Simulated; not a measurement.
# Er4Pt8, PBE: a self-consistent calculation at fixed positions

Program: an electronic-structure code (development build), plane waves with its own PAW datasets. The cell is strained, with displaced atoms. It was generated, and needn't be a real material.

## Input

Lengths are in Å, energies in eV and positions fractional. Keys for the starting density, mixing and convergence are left out.

```yaml
crystal:
  lattice:
    - [-3.503546, 7.390921, 3.787752]
    - [3.809201, 0.127294, 3.838819]
    - [3.939848, 3.915288, -0.003352]
  atoms:
    - { symbol: Er, position: [0.00552, 0.994117, 0.021661] }
    - { symbol: Er, position: [0.512612, 0.495938, 0.994094] }
    - { symbol: Er, position: [0.122333, 0.377448, 0.241961] }
    - { symbol: Er, position: [0.623628, 0.885158, 0.270141] }
    - { symbol: Pt, position: [0.304048, 0.9537, 0.629409] }
    - { symbol: Pt, position: [0.8085, 0.434793, 0.644507] }
    - { symbol: Pt, position: [0.064858, 0.69275, 0.622983] }
    - { symbol: Pt, position: [0.580862, 0.162021, 0.611041] }
    - { symbol: Pt, position: [0.313722, 0.951885, 0.130707] }
    - { symbol: Pt, position: [0.80737, 0.441576, 0.121341] }
    - { symbol: Pt, position: [0.297784, 0.443409, 0.619218] }
    - { symbol: Pt, position: [0.804613, 0.932877, 0.636374] }
kpoints:
  mp_grid: { grid: [2, 4, 4], shift: [0.0, 0.5, 0.0] }
magnetization:
  spin_polarized: false
scf:
  occupations: { method: fermi_dirac }
  lower_state_search: "off"
hamiltonian:
  pseudopotentials: { kind: paw }
  xc: pbe
basis:
  ecutwfc: 420
```

## Result

- Free energy: -148539.1560 eV per cell, -12378.2630 eV per atom (its zero depends on the PAW datasets)
- Energy extrapolated to zero smearing: -148537.9794 eV per cell
- Valence electrons: 232
- k-points at the start of the run: 16
- Spin: not polarised

Electrons near each atom are the smooth valence density's integral over a sphere (radii in Å: Er 1.40, Pt 1.40). The spheres may overlap, only waves up to 11 Å⁻¹ are summed, and the values aren't ionic charges.

| Atom | Electrons |
|---|---|
| Er 1 | 20.08 |
| Er 2 | 20.10 |
| Er 3 | 20.07 |
| Er 4 | 20.10 |
| Pt 5 | 17.12 |
| Pt 6 | 17.15 |
| Pt 7 | 17.28 |
| Pt 8 | 17.32 |
| Pt 9 | 17.10 |
| Pt 10 | 17.20 |
| Pt 11 | 17.19 |
| Pt 12 | 17.36 |

Long-wave Fourier components of the smooth valence density, as its integral over the cell times exp(-iG·r), in electrons:

| h k l | d, Å | Re | Im |
|---|---|---|---|
| 1 0 0 | 8.512 | 1.41 | 2.40 |
| 0 1 1 | 4.674 | -7.25 | -5.27 |
| 1 0 1 | 4.654 | -0.39 | 0.08 |
| 0 1 0 | 4.591 | 3.63 | -0.84 |
| 0 0 1 | 4.498 | -5.29 | 3.62 |
| 1 1 1 | 4.493 | 0.21 | -9.95 |
| 1 -1 0 | 4.294 | -6.89 | -6.12 |
| 2 0 0 | 4.256 | -11.0 | -6.98 |
| 1 1 0 | 3.828 | -3.00 | 0.01 |
| 1 -1 -1 | 3.790 | 5.01 | -5.23 |
| 2 0 1 | 3.766 | 4.55 | -4.77 |
| 1 0 -1 | 3.530 | 4.25 | 0.44 |
| 2 1 1 | 3.516 | -1.70 | 2.77 |
| 2 -1 0 | 3.359 | 1.41 | -3.76 |

This state isn't known to be the ground state.
